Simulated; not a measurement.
# Ru2Sn8Bi2, r2SCAN with spin-orbit coupling: a self-consistent calculation at fixed positions

Program: an electronic-structure code (development build), plane waves with its own PAW datasets. The cell is a known structure type with other elements put in, then strained and with its atoms displaced. It was generated, and needn't be a real material.

## Input

Lengths are in Å, energies in eV and positions fractional. Keys for the starting density, mixing and convergence are left out.

```yaml
crystal:
  lattice:
    - [-0.006673, 6.829848, -0.021411]
    - [6.996085, -0.006673, -0.046799]
    - [3.533483, 3.429329, -5.792466]
  atoms:
    - { symbol: Ru, position: [0.275333, 0.285671, 0.477472] }
    - { symbol: Ru, position: [0.739583, 0.752165, 0.513846] }
    - { symbol: Sn, position: [0.648338, 0.502432, 0.29536] }
    - { symbol: Sn, position: [0.500387, 0.976519, 0.235049] }
    - { symbol: Sn, position: [0.033465, 0.177982, 0.257739] }
    - { symbol: Sn, position: [0.206857, 0.705544, 0.280055] }
    - { symbol: Sn, position: [0.812099, 0.281612, 0.698126] }
    - { symbol: Sn, position: [0.016608, 0.788215, 0.702791] }
    - { symbol: Sn, position: [0.519925, 0.993263, 0.751132] }
    - { symbol: Sn, position: [0.308612, 0.462876, 0.729384] }
    - { symbol: Bi, position: [0.028059, 0.997025, 0.972067] }
    - { symbol: Bi, position: [0.441419, 0.472805, 0.056979] }
kpoints:
  mp_grid: { grid: [3, 3, 3], shift: [0.0, 0.5, 0.0] }
magnetization:
  noncollinear: true
  spin_orbit: true
scf:
  occupations: { method: fermi_dirac }
hamiltonian:
  pseudopotentials: { kind: paw_fr }
  xc: r2scan
basis:
  ecutwfc: 500
```

## Result

- Free energy: -84743.3293 eV per cell, -7061.9441 eV per atom (its zero depends on the PAW datasets)
- Energy extrapolated to zero smearing: -84743.2129 eV per cell
- Valence electrons: 174
- k-points at the start of the run: 14
- Spin: spinor wavefunctions, with every site's spin moment under 0.01 μB

Electrons near each atom are the smooth valence density's integral over a sphere (radii in Å: Ru 1.40, Sn 1.40, Bi 1.40). The spheres may overlap, only waves up to 11 Å⁻¹ are summed, and the values aren't ionic charges.

| Atom | Electrons |
|---|---|
| Ru 1 | 15.54 |
| Ru 2 | 14.98 |
| Sn 3 | 12.48 |
| Sn 4 | 12.34 |
| Sn 5 | 12.33 |
| Sn 6 | 12.49 |
| Sn 7 | 12.35 |
| Sn 8 | 12.22 |
| Sn 9 | 12.34 |
| Sn 10 | 12.35 |
| Bi 11 | 13.02 |
| Bi 12 | 13.20 |

Long-wave Fourier components of the smooth valence density, as its integral over the cell times exp(-iG·r), in electrons:

| h k l | d, Å | Re | Im |
|---|---|---|---|
| 0 1 1 | 6.015 | 10.7 | 2.57 |
| 0 1 0 | 5.944 | -0.20 | -1.22 |
| 1 0 1 | 5.891 | -8.94 | 1.20 |
| 1 0 0 | 5.858 | -6.36 | -10.6 |
| 0 0 1 | 5.758 | -17.6 | -3.41 |
| 1 -1 0 | 4.892 | 26.1 | 5.72 |
| 1 1 1 | 4.882 | 8.38 | -6.49 |
| 1 1 2 | 3.749 | -2.65 | 2.99 |
| 1 -1 -1 | 3.737 | -4.38 | 8.00 |
| 1 -1 1 | 3.719 | -3.06 | -5.35 |
| 1 1 0 | 3.699 | 5.15 | 7.72 |
| 0 2 1 | 3.498 | 21.8 | -6.94 |
| 2 0 1 | 3.415 | 17.1 | -1.19 |
| 0 1 2 | 3.385 | -3.49 | 2.81 |

This state isn't known to be the ground state.
